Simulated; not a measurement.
# NdB6, PBE: a self-consistent calculation at fixed positions

Program: an electronic-structure code (development build), plane waves with its own PAW datasets. The cell matches entry 5910021 of the Crystallography Open Database, at 0.979 times its volume per atom.

## Input

Lengths are in Å, energies in eV and positions fractional. Keys for the starting density, mixing and convergence are left out.

```yaml
crystal:
  lattice:
    - [4.08941836, 0.0, 0.0]
    - [0.0, 4.08941836, 0.0]
    - [0.0, 0.0, 4.08941836]
  atoms:
    - { symbol: Nd, position: [0.0, 0.0, 0.0] }
    - { symbol: B, position: [0.5, 0.5, 0.207] }
    - { symbol: B, position: [0.5, 0.5, 0.793] }
    - { symbol: B, position: [0.207, 0.5, 0.5] }
    - { symbol: B, position: [0.793, 0.5, 0.5] }
    - { symbol: B, position: [0.5, 0.207, 0.5] }
    - { symbol: B, position: [0.5, 0.793, 0.5] }
kpoints:
  mp_grid: { grid: [5, 5, 5], shift: [0.5, 0.5, 0.5] }
magnetization:
  spin_polarized: true
scf:
  occupations: { method: gaussian, width: 0.1215 }
hamiltonian:
  pseudopotentials: { kind: paw }
  xc: pbe
basis:
  ecutwfc: 420
```

## Result

- Free energy: -8269.8715 eV per cell, -1181.4102 eV per atom (its zero depends on the PAW datasets)
- Energy extrapolated to zero smearing: -8269.8591 eV per cell
- Valence electrons: 32
- k-points at the start of the run: 63 (the crystal's symmetry wasn't imposed)
- Spin: collinear
- Total spin moment of the cell: about 3.4 μB

Electrons near each atom are the smooth valence density's integral over a sphere (radii in Å: Nd 1.40, B 1.15). The spheres may overlap, only waves up to 11 Å⁻¹ are summed, and the values aren't ionic charges. The spin moments are the program's own, from other spheres that don't overlap.

| Atom | Electrons | Spin moment, μB |
|---|---|---|
| Nd 1 | 11.54 | 3.31 |
| B 2 | 3.77 | 0.00 |
| B 3 | 3.77 | 0.00 |
| B 4 | 3.77 | 0.00 |
| B 5 | 3.77 | 0.00 |
| B 6 | 3.77 | 0.00 |
| B 7 | 3.77 | 0.00 |

Long-wave Fourier components of the smooth valence density, as its integral over the cell times exp(-iG·r), in electrons:

| h k l | d, Å | Re | Im |
|---|---|---|---|
| 0 0 1 | 4.089 | 1.92 | 0.00 |
| 0 1 0 | 4.089 | 1.92 | 0.00 |
| 1 0 0 | 4.089 | 1.92 | 0.00 |
| 0 1 1 | 2.892 | 7.55 | 0.00 |
| 0 1 -1 | 2.892 | 7.55 | 0.00 |
| 1 0 1 | 2.892 | 7.55 | 0.00 |
| 1 0 -1 | 2.892 | 7.55 | 0.00 |
| 1 1 0 | 2.892 | 7.55 | 0.00 |
| 1 -1 0 | 2.892 | 7.55 | 0.00 |
| 1 1 1 | 2.361 | 6.14 | 0.00 |
| 1 1 -1 | 2.361 | 6.14 | 0.00 |
| 1 -1 1 | 2.361 | 6.14 | 0.00 |
| 1 -1 -1 | 2.361 | 6.14 | 0.00 |
| 0 0 2 | 2.045 | 4.80 | 0.00 |

This state isn't known to be the ground state. An open f shell has many self-consistent states, and a run often ends in a higher one.
